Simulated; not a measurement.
# YBi, a composed functional: a self-consistent calculation at fixed positions

Program: an electronic-structure code (development build), plane waves with its own PAW datasets. The cell is a known structure type with other elements put in, at an estimated volume. It was generated, and needn't be a real material.

## Input

Lengths are in Å, energies in eV and positions fractional. Keys for the starting density, mixing and convergence are left out.

```yaml
crystal:
  lattice:
    - [0.0, 3.172416, 3.172416]
    - [3.172416, 0.0, 3.172416]
    - [3.172416, 3.172416, 0.0]
  atoms:
    - { symbol: "Y", position: [0.0, 0.0, 0.0] }
    - { symbol: Bi, position: [0.5, 0.5, 0.5] }
kpoints:
  mp_grid: { grid: [5, 5, 5], shift: [0.0, 0.0, 0.0] }
magnetization:
  spin_polarized: false
scf:
  occupations: { method: gaussian, width: 0.2865 }
  lower_state_search: "off"
hamiltonian:
  pseudopotentials: { kind: paw }
  xc:
    exchange: { pbe: { weight: 1.0, kappa: 0.518, mu: 0.1339 } }
    correlation: pbe
basis:
  ecutwfc: 420
```

## Result

- Free energy: -16031.7170 eV per cell, -8015.8585 eV per atom (its zero depends on the PAW datasets)
- Energy extrapolated to zero smearing: -16031.7092 eV per cell
- Valence electrons: 26
- k-points at the start of the run: 10
- Spin: not polarised

Electrons near each atom are the smooth valence density's integral over a sphere (radii in Å: Y 1.40, Bi 1.40). The spheres may overlap, only waves up to 11 Å⁻¹ are summed, and the values aren't ionic charges.

| Atom | Electrons |
|---|---|
| Y 1 | 8.78 |
| Bi 2 | 13.05 |

Long-wave Fourier components of the smooth valence density, as its integral over the cell times exp(-iG·r), in electrons:

| h k l | d, Å | Re | Im |
|---|---|---|---|
| 0 0 1 | 3.663 | -3.26 | 0.00 |
| 0 1 0 | 3.663 | -3.26 | 0.00 |
| 1 0 0 | 3.663 | -3.26 | 0.00 |
| 1 1 1 | 3.663 | -3.26 | 0.00 |
| 0 1 1 | 3.172 | 13.9 | 0.00 |
| 1 0 1 | 3.172 | 13.9 | 0.00 |
| 1 1 0 | 3.172 | 13.9 | 0.00 |
| 0 1 -1 | 2.243 | 8.80 | 0.00 |
| 1 0 -1 | 2.243 | 8.80 | 0.00 |
| 1 1 2 | 2.243 | 8.80 | 0.00 |
| 1 -1 0 | 2.243 | 8.80 | 0.00 |
| 1 2 1 | 2.243 | 8.80 | 0.00 |
| 2 1 1 | 2.243 | 8.80 | 0.00 |
| 0 1 2 | 1.913 | -1.29 | 0.00 |

This state isn't known to be the ground state.
